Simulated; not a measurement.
# Rb2Zr2Cu2Se6, PBE: a self-consistent calculation at fixed positions

Program: an electronic-structure code (development build), plane waves with its own PAW datasets. The cell is a known structure type with other elements put in, then strained and with its atoms displaced. It was generated, and needn't be a real material.

## Input

Lengths are in Å, energies in eV and positions fractional. Keys for the starting density, mixing and convergence are left out.

```yaml
crystal:
  lattice:
    - [3.907391, 0.012068, 0.031981]
    - [1.929204, -7.837905, -0.043717]
    - [-0.083703, -0.077004, -10.224188]
  atoms:
    - { symbol: Rb, position: [0.758176, 0.493253, 0.763158] }
    - { symbol: Rb, position: [0.259957, 0.49016, 0.247882] }
    - { symbol: Zr, position: [0.991309, 0.999062, 0.001632] }
    - { symbol: Zr, position: [0.984881, 0.987448, 0.496613] }
    - { symbol: Cu, position: [0.493424, 0.060565, 0.745974] }
    - { symbol: Cu, position: [0.532844, 0.94222, 0.238956] }
    - { symbol: Se, position: [0.390792, 0.210077, 0.955528] }
    - { symbol: Se, position: [0.636623, 0.756989, 0.446048] }
    - { symbol: Se, position: [0.603314, 0.769589, 0.045087] }
    - { symbol: Se, position: [0.372675, 0.242033, 0.556136] }
    - { symbol: Se, position: [0.057226, 0.88692, 0.745356] }
    - { symbol: Se, position: [0.947068, 0.133498, 0.242763] }
kpoints:
  mp_grid: { grid: [5, 3, 2], shift: [0.5, 0.0, 0.0] }
magnetization:
  spin_polarized: false
scf:
  occupations: { method: fermi_dirac }
  lower_state_search: "off"
hamiltonian:
  pseudopotentials: { kind: paw }
  xc: pbe
basis:
  ecutwfc: 420
```

## Result

- Free energy: -60980.3812 eV per cell, -5081.6984 eV per atom (its zero depends on the PAW datasets)
- Energy extrapolated to zero smearing: -60980.3775 eV per cell
- Valence electrons: 176
- k-points at the start of the run: 16
- Spin: not polarised

Electrons near each atom are the smooth valence density's integral over a sphere (radii in Å: Rb 1.40, Zr 1.40, Cu 1.40, Se 1.40). The spheres may overlap, only waves up to 11 Å⁻¹ are summed, and the values aren't ionic charges.

| Atom | Electrons |
|---|---|
| Rb 1 | 7.46 |
| Rb 2 | 7.47 |
| Zr 3 | 10.04 |
| Zr 4 | 9.86 |
| Cu 5 | 18.76 |
| Cu 6 | 18.62 |
| Se 7 | 15.21 |
| Se 8 | 15.09 |
| Se 9 | 15.15 |
| Se 10 | 15.05 |
| Se 11 | 15.24 |
| Se 12 | 15.18 |

Long-wave Fourier components of the smooth valence density, as its integral over the cell times exp(-iG·r), in electrons:

| h k l | d, Å | Re | Im |
|---|---|---|---|
| 0 0 1 | 10.222 | 2.45 | -0.18 |
| 0 1 0 | 7.843 | 67.8 | -1.26 |
| 0 1 1 | 6.268 | 14.4 | 0.86 |
| 0 1 -1 | 6.178 | -6.11 | -2.10 |
| 0 0 2 | 5.111 | -12.0 | -4.64 |
| 0 1 2 | 4.312 | -19.2 | -0.93 |
| 0 1 -2 | 4.253 | -13.6 | 7.31 |
| 0 2 0 | 3.922 | 1.40 | -1.22 |
| 1 0 0 | 3.796 | -29.9 | 3.55 |
| 1 1 0 | 3.786 | -31.5 | 1.78 |
| 0 2 1 | 3.680 | 2.67 | -0.85 |
| 0 2 -1 | 3.643 | 1.81 | -6.31 |
| 1 0 -1 | 3.582 | -15.5 | 0.02 |
| 1 1 -1 | 3.564 | 16.7 | -4.58 |

This state isn't known to be the ground state.
